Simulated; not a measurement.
# Ba2Mn4O6, PBE +U: a self-consistent calculation at fixed positions

Program: an electronic-structure code (development build), plane waves with its own PAW datasets. The cell matches entry 2002227 of the Crystallography Open Database, at 1.008 times its volume per atom.

## Input

Lengths are in Å, energies in eV and positions fractional. Keys for the starting density, mixing and convergence are left out.

```yaml
crystal:
  lattice:
    - [0.0, 0.0, 3.56163873]
    - [10.99676011, 0.0, 0.0]
    - [0.0, 4.39689916, 0.0]
  atoms:
    - { symbol: Ba, position: [0.0, 0.5, 0.5] }
    - { symbol: Ba, position: [0.5, 0.0, 0.0] }
    - { symbol: Mn, position: [0.0, 0.1883, 0.5] }
    - { symbol: Mn, position: [0.5, 0.6883, 0.0] }
    - { symbol: Mn, position: [0.0, 0.8117, 0.5] }
    - { symbol: Mn, position: [0.5, 0.3117, 0.0] }
    - { symbol: O, position: [0.0, 0.203, 0.0] }
    - { symbol: O, position: [0.5, 0.703, 0.5] }
    - { symbol: O, position: [0.0, 0.797, 0.0] }
    - { symbol: O, position: [0.5, 0.297, 0.5] }
    - { symbol: O, position: [0.0, 0.0, 0.5] }
    - { symbol: O, position: [0.5, 0.5, 0.0] }
kpoints:
  mp_grid: { grid: [5, 2, 4], shift: [0.5, 0.5, 0.0] }
magnetization:
  spin_polarized: true
scf:
  occupations: { method: gaussian, width: 0.0309 }
hamiltonian:
  pseudopotentials: { kind: paw }
  xc: pbe
  hubbard:
    projectors: all-electron-ortho-atomic
    sites: [{ species: Mn, l: d, u_eff: 6.02 }]
basis:
  ecutwfc: 420
```

## Result

- Free energy: -30900.6971 eV per cell, -2575.0581 eV per atom (its zero depends on the PAW datasets)
- Energy extrapolated to zero smearing: -30900.6971 eV per cell
- Valence electrons: 116
- k-points at the start of the run: 20 (the crystal's symmetry wasn't imposed)
- Spin: collinear
- Total spin moment of the cell: about 0.0 μB

Electrons near each atom are the smooth valence density's integral over a sphere (radii in Å: Ba 1.40, Mn 1.40, O 0.95). The spheres may overlap, only waves up to 11 Å⁻¹ are summed, and the values aren't ionic charges. The spin moments are the program's own, from other spheres that don't overlap.

| Atom | Electrons | Spin moment, μB |
|---|---|---|
| Ba 1 | 7.42 | 0.00 |
| Ba 2 | 7.42 | 0.00 |
| Mn 3 | 14.23 | 4.10 |
| Mn 4 | 14.23 | 4.10 |
| Mn 5 | 14.23 | -4.10 |
| Mn 6 | 14.23 | -4.10 |
| O 7 | 5.69 | -0.01 |
| O 8 | 5.69 | -0.01 |
| O 9 | 5.69 | 0.01 |
| O 10 | 5.69 | 0.01 |
| O 11 | 5.66 | 0.00 |
| O 12 | 5.66 | 0.00 |

Long-wave Fourier components of the smooth valence density, as its integral over the cell times exp(-iG·r), in electrons:

| h k l | d, Å | Re | Im |
|---|---|---|---|
| 0 2 0 | 5.498 | -30.8 | 0.00 |
| 0 1 1 | 4.083 | -11.7 | 0.00 |
| 0 1 -1 | 4.083 | -11.7 | 0.00 |
| 1 1 0 | 3.388 | 23.8 | 0.00 |
| 1 -1 0 | 3.388 | 23.8 | 0.00 |
| 0 3 1 | 2.816 | 20.2 | 0.00 |
| 0 3 -1 | 2.816 | 20.2 | 0.00 |
| 1 0 1 | 2.768 | -36.6 | 0.00 |
| 1 0 -1 | 2.768 | -36.6 | 0.00 |
| 0 4 0 | 2.749 | 21.8 | 0.00 |
| 1 3 0 | 2.554 | -43.6 | 0.00 |
| 1 -3 0 | 2.554 | -43.6 | 0.00 |
| 1 2 1 | 2.472 | 0.84 | 0.00 |
| 1 2 -1 | 2.472 | 0.84 | 0.00 |

This state isn't known to be the ground state.
